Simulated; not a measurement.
# Ru2N2, r2SCAN: a self-consistent calculation at fixed positions

Program: an electronic-structure code (development build), plane waves with its own PAW datasets. The cell is a known structure type with other elements put in, at an estimated volume. It was generated, and needn't be a real material.

## Input

Lengths are in Å, energies in eV and positions fractional. Keys for the starting density, mixing and convergence are left out.

```yaml
crystal:
  lattice:
    - [4.30503261, 2.1525163, 2.1525163]
    - [2.1525163, 4.30503261, 2.1525163]
    - [2.1525163, 2.1525163, 4.30503261]
  atoms:
    - { symbol: Ru, position: [0.0, 0.0, 0.0], spin: 5.0 }
    - { symbol: Ru, position: [0.5, 0.5, 0.5], spin: 5.0 }
    - { symbol: "N", position: [0.25, 0.25, 0.25] }
    - { symbol: "N", position: [0.75, 0.75, 0.75] }
kpoints:
  mp_grid: { grid: [7, 7, 7], shift: [0.0, 0.0, 0.0] }
magnetization:
  spin_polarized: true
scf:
  occupations: { method: gaussian, width: 0.0342 }
hamiltonian:
  pseudopotentials: { kind: paw }
  xc: r2scan
basis:
  ecutwfc: 500
```

## Result

- Free energy: -12548.0187 eV per cell, -3137.0047 eV per atom (its zero depends on the PAW datasets)
- Energy extrapolated to zero smearing: -12548.0177 eV per cell
- Valence electrons: 42
- k-points at the start of the run: 44
- Spin: collinear
- Total spin moment of the cell: about 2.5 μB

Electrons near each atom are the smooth valence density's integral over a sphere (radii in Å: Ru 1.40, N 1.02). The spheres may overlap, only waves up to 11 Å⁻¹ are summed, and the values aren't ionic charges. The spin moments are the program's own, from other spheres that don't overlap.

| Atom | Electrons | Spin moment, μB |
|---|---|---|
| Ru 1 | 15.40 | 0.85 |
| Ru 2 | 15.40 | 0.85 |
| N 3 | 4.99 | 0.19 |
| N 4 | 4.99 | 0.19 |

Long-wave Fourier components of the smooth valence density, as its integral over the cell times exp(-iG·r), in electrons:

| h k l | d, Å | Re | Im |
|---|---|---|---|
| 0 1 1 | 2.486 | 10.2 | 0.00 |
| 1 0 1 | 2.486 | 10.2 | 0.00 |
| 1 1 0 | 2.486 | 10.2 | 0.00 |
| 2 2 2 | 2.486 | 10.2 | 0.00 |
| 1 1 2 | 2.152 | 17.6 | 0.00 |
| 1 2 1 | 2.152 | 17.6 | 0.00 |
| 2 1 1 | 2.152 | 17.6 | 0.00 |
| 0 1 -1 | 1.522 | 8.67 | 0.00 |
| 1 0 -1 | 1.522 | 8.67 | 0.00 |
| 1 -1 0 | 1.522 | 8.67 | 0.00 |
| 2 3 3 | 1.522 | 8.67 | 0.00 |
| 3 2 3 | 1.522 | 8.67 | 0.00 |
| 3 3 2 | 1.522 | 8.67 | 0.00 |
| 0 0 2 | 1.298 | 2.62 | 0.00 |

This state isn't known to be the ground state.
